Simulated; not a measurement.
# Li2S2O6F2, r2SCAN: a self-consistent calculation at fixed positions

Program: an electronic-structure code (development build), plane waves with its own PAW datasets. The cell is a slab in vacuum. It was generated, and needn't be a real material.

## Input

Lengths are in Å, energies in eV and positions fractional. Keys for the starting density, mixing and convergence are left out.

```yaml
crystal:
  lattice:
    - [5.856821, 0.0, 0.0]
    - [0.054131, 5.101698, 0.0]
    - [0.0, 0.0, 21.88398513]
  atoms:
    - { symbol: Li, position: [0.877039, 0.026898, 0.51304341] }
    - { symbol: Li, position: [0.209183, 0.990281, 0.41887172] }
    - { symbol: S, position: [0.376497, 0.695955, 0.54129862] }
    - { symbol: S, position: [0.734942, 0.260695, 0.38841189] }
    - { symbol: O, position: [0.29257, 0.782901, 0.61158811] }
    - { symbol: O, position: [0.496356, 0.214898, 0.4125611] }
    - { symbol: O, position: [0.896129, 0.20142, 0.58893227] }
    - { symbol: O, position: [0.572714, 0.787354, 0.52154998] }
    - { symbol: F, position: [0.330771, 0.42836, 0.54119071] }
    - { symbol: F, position: [0.742537, 0.583735, 0.39860875] }
    - { symbol: O, position: [0.178104, 0.818832, 0.50699114] }
    - { symbol: O, position: [0.899686, 0.168785, 0.43114087] }
kpoints:
  mp_grid: { grid: [3, 4, 1], shift: [0.5, 0.5, 0.0] }
magnetization:
  spin_polarized: false
scf:
  occupations: { method: fermi_dirac }
  lower_state_search: "off"
hamiltonian:
  pseudopotentials: { kind: paw }
  xc: r2scan
efield:
  axis: 3
  dipole_correction: true
  amplitude: -0.088
basis:
  ecutwfc: 500
```

## Result

- Free energy: -7243.4506 eV per cell, -603.6209 eV per atom (its zero depends on the PAW datasets)
- Energy extrapolated to zero smearing: -7243.2533 eV per cell
- Valence electrons: 68
- k-points at the start of the run: 6
- Spin: not polarised

Electrons near each atom are the smooth valence density's integral over a sphere (radii in Å: Li 1.40, S 1.32, O 0.95, F 0.96). The spheres may overlap, only waves up to 11 Å⁻¹ are summed, and the values aren't ionic charges.

| Atom | Electrons |
|---|---|
| Li 1 | 3.31 |
| Li 2 | 2.74 |
| S 3 | 10.79 |
| S 4 | 8.22 |
| O 5 | 5.55 |
| O 6 | 5.88 |
| O 7 | 5.21 |
| O 8 | 6.16 |
| F 9 | 7.00 |
| F 10 | 6.78 |
| O 11 | 5.92 |
| O 12 | 6.06 |

Long-wave Fourier components of the smooth valence density, as its integral over the cell times exp(-iG·r), in electrons:

| h k l | d, Å | Re | Im |
|---|---|---|---|
| 0 0 1 | 21.884 | -60.0 | -3.22 |
| 0 0 2 | 10.942 | 39.4 | 4.25 |
| 0 0 3 | 7.295 | -14.5 | -2.11 |
| 1 0 0 | 5.856 | -5.35 | 0.37 |
| 1 0 1 | 5.657 | 15.6 | 1.66 |
| 1 0 -1 | 5.657 | -5.86 | 0.36 |
| 0 0 4 | 5.471 | -5.46 | -2.64 |
| 1 0 2 | 5.163 | -20.5 | -4.90 |
| 1 0 -2 | 5.163 | 13.1 | -3.89 |
| 0 1 0 | 5.102 | 1.93 | 0.10 |
| 0 1 1 | 4.968 | -9.46 | -0.23 |
| 0 1 -1 | 4.968 | 5.32 | -2.07 |
| 0 1 2 | 4.624 | 14.2 | 3.28 |
| 0 1 -2 | 4.624 | -9.41 | 4.56 |

This state isn't known to be the ground state.
